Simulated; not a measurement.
# Ni4La4Sn4, PBE: a self-consistent calculation at fixed positions

Program: an electronic-structure code (development build), plane waves with its own PAW datasets. The cell is a known structure type with other elements put in, then strained and with its atoms displaced. It was generated, and needn't be a real material.

## Input

Lengths are in Å, energies in eV and positions fractional. Keys for the starting density, mixing and convergence are left out.

```yaml
crystal:
  lattice:
    - [7.305569, -0.108587, -0.098464]
    - [-0.066946, 4.590295, 0.095774]
    - [-0.104849, 0.16542, 7.664574]
  atoms:
    - { symbol: Ni, position: [0.699839, 0.259182, 0.593678] }
    - { symbol: Ni, position: [0.790192, 0.762871, 0.103951] }
    - { symbol: Ni, position: [0.198083, 0.260377, 0.884383] }
    - { symbol: Ni, position: [0.314052, 0.802791, 0.388892] }
    - { symbol: La, position: [0.53041, 0.291707, 0.211188] }
    - { symbol: La, position: [0.01351, 0.750424, 0.695914] }
    - { symbol: La, position: [0.005983, 0.258824, 0.320085] }
    - { symbol: La, position: [0.525516, 0.748451, 0.852095] }
    - { symbol: Sn, position: [0.825656, 0.252913, 0.923146] }
    - { symbol: Sn, position: [0.645707, 0.74231, 0.412255] }
    - { symbol: Sn, position: [0.339504, 0.247105, 0.577707] }
    - { symbol: Sn, position: [0.17696, 0.704852, 0.096523] }
kpoints:
  mp_grid: { grid: [3, 4, 3], shift: [0.5, 0.0, 0.0] }
magnetization:
  spin_polarized: false
scf:
  occupations: { method: fermi_dirac }
  lower_state_search: "off"
hamiltonian:
  pseudopotentials: { kind: paw }
  xc: pbe
basis:
  ecutwfc: 420
```

## Result

- Free energy: -72461.2535 eV per cell, -6038.4378 eV per atom (its zero depends on the PAW datasets)
- Energy extrapolated to zero smearing: -72461.1049 eV per cell
- Valence electrons: 172
- k-points at the start of the run: 19
- Spin: not polarised

Electrons near each atom are the smooth valence density's integral over a sphere (radii in Å: Ni 1.38, La 1.40, Sn 1.40). The spheres may overlap, only waves up to 11 Å⁻¹ are summed, and the values aren't ionic charges.

| Atom | Electrons |
|---|---|
| Ni 1 | 17.61 |
| Ni 2 | 17.72 |
| Ni 3 | 17.55 |
| Ni 4 | 17.79 |
| La 5 | 8.45 |
| La 6 | 8.28 |
| La 7 | 8.35 |
| La 8 | 8.33 |
| Sn 9 | 12.53 |
| Sn 10 | 12.62 |
| Sn 11 | 12.50 |
| Sn 12 | 12.48 |

Long-wave Fourier components of the smooth valence density, as its integral over the cell times exp(-iG·r), in electrons:

| h k l | d, Å | Re | Im |
|---|---|---|---|
| 0 0 1 | 7.657 | -0.56 | -3.80 |
| 1 0 0 | 7.301 | -5.08 | 2.18 |
| 1 0 -1 | 5.355 | 23.3 | -1.76 |
| 1 0 1 | 5.216 | 25.5 | 6.59 |
| 0 1 0 | 4.586 | -1.29 | -1.13 |
| 0 1 1 | 4.009 | 30.6 | 3.01 |
| 1 -1 0 | 3.934 | -1.73 | 1.55 |
| 0 1 -1 | 3.864 | -41.3 | 5.83 |
| 1 1 0 | 3.834 | -1.42 | -5.01 |
| 0 0 2 | 3.829 | 18.2 | 4.54 |
| 2 0 0 | 3.651 | -44.4 | -5.41 |
| 1 -1 -1 | 3.573 | 15.4 | 6.43 |
| 1 1 1 | 3.458 | -19.2 | 3.92 |
| 1 -1 1 | 3.430 | 17.8 | 12.3 |

This state isn't known to be the ground state.
